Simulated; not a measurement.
# BaGe, BLYP: a self-consistent calculation at fixed positions

Program: an electronic-structure code (development build), plane waves with its own PAW datasets. The system is an isolated atom, molecule or cluster in a periodic box.

## Input

Lengths are in Å, energies in eV and positions fractional. Keys for the starting density, mixing and convergence are left out.

```yaml
crystal:
  lattice:
    - [11.939982, 0.0, 0.0]
    - [0.0, 13.62473, 0.0]
    - [0.0, 0.0, 13.283161]
  atoms:
    - { symbol: Ba, position: [0.220101, 0.809225, 0.906628] }
    - { symbol: Ge, position: [0.102802, 0.930729, 0.197455] }
kpoints:
  mp_grid: { grid: [1, 1, 1], shift: [0.0, 0.0, 0.0] }
magnetization:
  spin_polarized: false
scf:
  occupations: { method: fermi_dirac }
  lower_state_search: "off"
hamiltonian:
  pseudopotentials: { kind: paw }
  xc: blyp
basis:
  ecutwfc: 420
```

## Result

- Free energy: -10269.6839 eV per cell, -5134.8420 eV per atom (its zero depends on the PAW datasets)
- Energy extrapolated to zero smearing: -10269.4920 eV per cell
- Valence electrons: 24
- k-points at the start of the run: 1
- Spin: not polarised

Electrons near each atom are the smooth valence density's integral over a sphere (radii in Å: Ba 1.40, Ge 1.40). The spheres may overlap, only waves up to 11 Å⁻¹ are summed, and the values aren't ionic charges.

| Atom | Electrons |
|---|---|
| Ba 1 | 7.21 |
| Ge 2 | 12.35 |

Long-wave Fourier components of the smooth valence density, as its integral over the cell times exp(-iG·r), in electrons:

| h k l | d, Å | Re | Im |
|---|---|---|---|
| 0 1 0 | 13.625 | 15.9 | 14.3 |
| 0 0 1 | 13.283 | 12.0 | -8.14 |
| 1 0 0 | 11.940 | 12.7 | -17.0 |
| 0 1 1 | 9.511 | 7.63 | -1.47 |
| 0 1 -1 | 9.511 | 5.51 | 18.3 |
| 1 1 0 | 8.980 | 21.3 | -4.33 |
| 1 -1 0 | 8.980 | -0.74 | -16.3 |
| 1 0 1 | 8.880 | 1.64 | -18.7 |
| 1 0 -1 | 8.880 | 7.95 | -0.16 |
| 1 1 1 | 7.439 | 8.76 | -9.93 |
| 1 1 -1 | 7.439 | 12.4 | 5.77 |
| 1 -1 1 | 7.439 | -12.1 | -16.7 |
| 1 -1 -1 | 7.439 | 5.16 | 2.17 |
| 0 2 0 | 6.812 | 2.75 | 14.9 |

This state isn't known to be the ground state.
